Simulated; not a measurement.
# Zr6Cu6, a composed functional: a self-consistent calculation at fixed positions

Program: an electronic-structure code (development build), plane waves with its own PAW datasets. The cell is a known structure type with other elements put in, at an estimated volume. It was generated, and needn't be a real material.

## Input

Lengths are in Å, energies in eV and positions fractional. Keys for the starting density, mixing and convergence are left out.

```yaml
crystal:
  lattice:
    - [3.33262, 0.0, 0.0]
    - [1.66631, -4.651674, 0.0]
    - [0.0, 0.0, -12.374231]
  atoms:
    - { symbol: Zr, position: [0.07187, 0.85626, 0.8904] }
    - { symbol: Zr, position: [0.92813, 0.14374, 0.3904] }
    - { symbol: Zr, position: [0.92813, 0.14374, 0.1096] }
    - { symbol: Zr, position: [0.07187, 0.85626, 0.6096] }
    - { symbol: Zr, position: [0.3912, 0.2176, 0.75] }
    - { symbol: Zr, position: [0.6088, 0.7824, 0.25] }
    - { symbol: Cu, position: [0.67745, 0.6451, 0.75] }
    - { symbol: Cu, position: [0.32255, 0.3549, 0.25] }
    - { symbol: Cu, position: [0.64055, 0.7189, 0.45059] }
    - { symbol: Cu, position: [0.35945, 0.2811, 0.95059] }
    - { symbol: Cu, position: [0.35945, 0.2811, 0.54941] }
    - { symbol: Cu, position: [0.64055, 0.7189, 0.04941] }
kpoints:
  mp_grid: { grid: [6, 4, 2], shift: [0.0, 0.5, 0.0] }
magnetization:
  spin_polarized: false
scf:
  occupations: { method: fermi_dirac }
  lower_state_search: "off"
hamiltonian:
  pseudopotentials: { kind: paw }
  xc: { exchange: r2scan, correlation: pbe }
basis:
  ecutwfc: 500
```

## Result

- Free energy: -64945.3108 eV per cell, -5412.1092 eV per atom (its zero depends on the PAW datasets)
- Energy extrapolated to zero smearing: -64945.1431 eV per cell
- Valence electrons: 186
- k-points at the start of the run: 24
- Spin: not polarised

Electrons near each atom are the smooth valence density's integral over a sphere (radii in Å: Zr 1.40, Cu 1.40). The spheres may overlap, only waves up to 11 Å⁻¹ are summed, and the values aren't ionic charges.

| Atom | Electrons |
|---|---|
| Zr 1 | 10.33 |
| Zr 2 | 10.33 |
| Zr 3 | 10.33 |
| Zr 4 | 10.33 |
| Zr 5 | 10.46 |
| Zr 6 | 10.46 |
| Cu 7 | 19.03 |
| Cu 8 | 19.03 |
| Cu 9 | 18.81 |
| Cu 10 | 18.81 |
| Cu 11 | 18.81 |
| Cu 12 | 18.81 |

Long-wave Fourier components of the smooth valence density, as the integral over the cell of the density times exp(-iG·r), in electrons:

| h k l | d, Å | Re | Im |
|---|---|---|---|
| 0 0 2 | 6.187 | 9.83 | 0.00 |
| 0 1 0 | 4.652 | -8.46 | 0.00 |
| 0 1 1 | 4.354 | -6.64 | 0.00 |
| 0 1 -1 | 4.354 | 6.64 | 0.00 |
| 0 1 2 | 3.718 | 9.81 | 0.00 |
| 0 1 -2 | 3.718 | 9.81 | 0.00 |
| 1 0 0 | 3.137 | -38.2 | 0.00 |
| 1 1 0 | 3.137 | -38.2 | 0.00 |
| 0 0 4 | 3.094 | 38.2 | 0.00 |
| 0 1 3 | 3.086 | 41.1 | 0.00 |
| 0 1 -3 | 3.086 | -41.1 | 0.00 |
| 1 0 1 | 3.041 | 1.77 | 0.00 |
| 1 0 -1 | 3.041 | -1.77 | 0.00 |
| 1 1 1 | 3.041 | -1.77 | 0.00 |

This state isn't known to be the ground state.
